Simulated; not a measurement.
# ZrN, PBE: a self-consistent calculation at fixed positions

Program: an electronic-structure code (development build), plane waves with its own PAW datasets. The cell is a known structure type with other elements put in, at an estimated volume. It was generated, and needn't be a real material.

## Input

Lengths are in Å, energies in eV and positions fractional. Keys for the starting density, mixing and convergence are left out.

```yaml
crystal:
  lattice:
    - [0.0, 2.382606, 2.382606]
    - [2.382606, 0.0, 2.382606]
    - [2.382606, 2.382606, 0.0]
  atoms:
    - { symbol: Zr, position: [0.0, 0.0, 0.0] }
    - { symbol: "N", position: [0.5, 0.5, 0.5] }
kpoints:
  mp_grid: { grid: [6, 6, 6], shift: [0.0, 0.0, 0.0] }
magnetization:
  spin_polarized: false
scf:
  occupations: { method: gaussian, width: 0.0291 }
  lower_state_search: "off"
hamiltonian:
  pseudopotentials: { kind: paw }
  xc: pbe
basis:
  ecutwfc: 420
```

## Result

- Free energy: -4571.1306 eV per cell, -2285.5653 eV per atom (its zero depends on the PAW datasets)
- Energy extrapolated to zero smearing: -4571.1304 eV per cell
- Valence electrons: 17
- k-points at the start of the run: 16
- Spin: not polarised

Electrons near each atom are the smooth valence density's integral over a sphere (radii in Å: Zr 1.40, N 1.02). The spheres may overlap, only waves up to 11 Å⁻¹ are summed, and the values aren't ionic charges.

| Atom | Electrons |
|---|---|
| Zr 1 | 10.06 |
| N 2 | 4.84 |

Long-wave Fourier components of the smooth valence density, as its integral over the cell times exp(-iG·r), in electrons:

| h k l | d, Å | Re | Im |
|---|---|---|---|
| 0 0 1 | 2.751 | 2.12 | 0.00 |
| 0 1 0 | 2.751 | 2.12 | 0.00 |
| 1 0 0 | 2.751 | 2.12 | 0.00 |
| 1 1 1 | 2.751 | 2.12 | 0.00 |
| 0 1 1 | 2.383 | 7.02 | 0.00 |
| 1 0 1 | 2.383 | 7.02 | 0.00 |
| 1 1 0 | 2.383 | 7.02 | 0.00 |
| 1 2 1 | 1.685 | 3.47 | 0.00 |
| 2 1 1 | 1.685 | 3.47 | 0.00 |
| 0 1 -1 | 1.685 | 3.47 | 0.00 |
| 1 0 -1 | 1.685 | 3.47 | 0.00 |
| 1 1 2 | 1.685 | 3.47 | 0.00 |
| 1 -1 0 | 1.685 | 3.47 | 0.00 |
| 0 1 2 | 1.437 | 0.35 | 0.00 |

This state isn't known to be the ground state.
